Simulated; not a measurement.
# Ga2Y, PBE: a self-consistent calculation at fixed positions

Program: an electronic-structure code (development build), plane waves with its own PAW datasets. The cell is strained, with displaced atoms. It was generated, and needn't be a real material.

## Input

Lengths are in Å, energies in eV and positions fractional. Keys for the starting density, mixing and convergence are left out.

```yaml
crystal:
  lattice:
    - [2.088569, 3.737934, -0.021871]
    - [-2.130625, 3.762215, -0.025643]
    - [0.003683, -0.026787, 4.263828]
  atoms:
    - { symbol: Ga, position: [0.342086, 0.352562, 0.497868] }
    - { symbol: Ga, position: [0.690281, 0.631743, 0.492616] }
    - { symbol: "Y", position: [0.954117, 0.031509, 0.987831] }
kpoints:
  mp_grid: { grid: [5, 5, 4], shift: [0.5, 0.5, 0.5] }
magnetization:
  spin_polarized: false
scf:
  occupations: { method: gaussian, width: 0.0714 }
  lower_state_search: "off"
hamiltonian:
  pseudopotentials: { kind: paw }
  xc: pbe
basis:
  ecutwfc: 420
```

## Result

- Free energy: -11416.4070 eV per cell, -3805.4690 eV per atom (its zero depends on the PAW datasets)
- Energy extrapolated to zero smearing: -11416.4042 eV per cell
- Valence electrons: 37
- k-points at the start of the run: 50
- Spin: not polarised

Electrons near each atom are the smooth valence density's integral over a sphere (radii in Å: Ga 1.40, Y 1.40). The spheres may overlap, only waves up to 11 Å⁻¹ are summed, and the values aren't ionic charges.

| Atom | Electrons |
|---|---|
| Ga 1 | 12.23 |
| Ga 2 | 12.23 |
| Y 3 | 8.77 |

Long-wave Fourier components of the smooth valence density, as its integral over the cell times exp(-iG·r), in electrons:

| h k l | d, Å | Re | Im |
|---|---|---|---|
| 0 0 1 | 4.264 | -14.1 | -0.08 |
| 1 1 0 | 3.750 | -1.45 | 1.01 |
| 0 1 0 | 3.695 | -6.64 | -1.91 |
| 1 0 0 | 3.659 | -3.12 | 2.76 |
| 1 1 -1 | 2.833 | 11.9 | -0.52 |
| 0 1 -1 | 2.803 | 15.5 | -1.08 |
| 1 1 1 | 2.798 | 11.2 | 0.64 |
| 1 0 -1 | 2.783 | 12.3 | -0.02 |
| 0 1 1 | 2.782 | 16.0 | 0.33 |
| 1 0 1 | 2.770 | 12.6 | 1.08 |
| 1 2 0 | 2.161 | 17.3 | -0.40 |
| 2 1 0 | 2.140 | 17.3 | -1.01 |
| 0 0 2 | 2.132 | 17.6 | 1.35 |
| 1 -1 0 | 2.110 | 16.6 | -0.65 |

This state isn't known to be the ground state.
